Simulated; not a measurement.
# Ni5Ca, a composed functional: a self-consistent calculation at fixed positions

Program: an electronic-structure code (development build), plane waves with its own PAW datasets. The cell is a known structure type with other elements put in, at an estimated volume. It was generated, and needn't be a real material.

## Input

Lengths are in Å, energies in eV and positions fractional. Keys for the starting density, mixing and convergence are left out.

```yaml
crystal:
  lattice:
    - [2.469487, 4.277272, 0.0]
    - [-2.469487, 4.277272, 0.0]
    - [0.0, 0.0, 3.953766]
  atoms:
    - { symbol: Ni, position: [0.5, 0.5, 0.5], spin: 2.0 }
    - { symbol: Ni, position: [0.5, 0.0, 0.5], spin: 2.0 }
    - { symbol: Ni, position: [0.0, 0.5, 0.5], spin: 2.0 }
    - { symbol: Ni, position: [0.3333, 0.3334, 0.0], spin: 2.0 }
    - { symbol: Ni, position: [0.6666, 0.6667, 0.0], spin: 2.0 }
    - { symbol: Ca, position: [0.0, 0.0, 0.0], spin: 0.0 }
kpoints:
  mp_grid: { grid: [4, 4, 5], shift: [0, 0, 0] }
magnetization:
  spin_polarized: true
scf:
  occupations: { method: gaussian, width: 0.1496 }
hamiltonian:
  pseudopotentials: { kind: paw }
  xc:
    exchange: hjs_pbesol
    correlation: pbesol
    exx: { coeff: 0.159, omega: 0.3 }
basis:
  ecutwfc: 420
```

## Result

- Free energy: -30848.7429 eV per cell, -5141.4572 eV per atom (its zero depends on the PAW datasets)
- Energy extrapolated to zero smearing: -30848.7238 eV per cell
- Valence electrons: 100
- k-points at the start of the run: 21
- Spin: collinear
- Total spin moment of the cell: about 3.2 μB

Electrons near each atom are the smooth valence density's integral over a sphere (radii in Å: Ni 1.38, Ca 1.40). The spheres may overlap, only waves up to 11 Å⁻¹ are summed, and the values aren't ionic charges. The spin moments are the program's own, from other spheres that don't overlap.

| Atom | Electrons | Spin moment, μB |
|---|---|---|
| Ni 1 | 17.83 | 0.76 |
| Ni 2 | 17.83 | 0.76 |
| Ni 3 | 17.83 | 0.76 |
| Ni 4 | 17.81 | 0.68 |
| Ni 5 | 17.81 | 0.68 |
| Ca 6 | 8.53 | -0.06 |

Long-wave Fourier components of the smooth valence density, as its integral over the cell times exp(-iG·r), in electrons:

| h k l | d, Å | Re | Im |
|---|---|---|---|
| 0 1 0 | 4.277 | -23.9 | 0.00 |
| 1 0 0 | 4.277 | -23.9 | 0.00 |
| 1 1 0 | 4.277 | -23.9 | 0.00 |
| 0 0 1 | 3.954 | -8.24 | 0.00 |
| 0 1 1 | 2.903 | 5.45 | 0.00 |
| 0 1 -1 | 2.903 | 5.45 | 0.00 |
| 1 0 1 | 2.903 | 5.45 | 0.00 |
| 1 0 -1 | 2.903 | 5.45 | 0.00 |
| 1 1 1 | 2.903 | 5.45 | 0.00 |
| 1 1 -1 | 2.903 | 5.45 | 0.00 |
| 1 -1 0 | 2.470 | 16.8 | 0.02 |
| 1 2 0 | 2.470 | 16.8 | -0.01 |
| 2 1 0 | 2.470 | 16.8 | 0.01 |
| 0 2 0 | 2.139 | 26.0 | 0.01 |

This state isn't known to be the ground state.
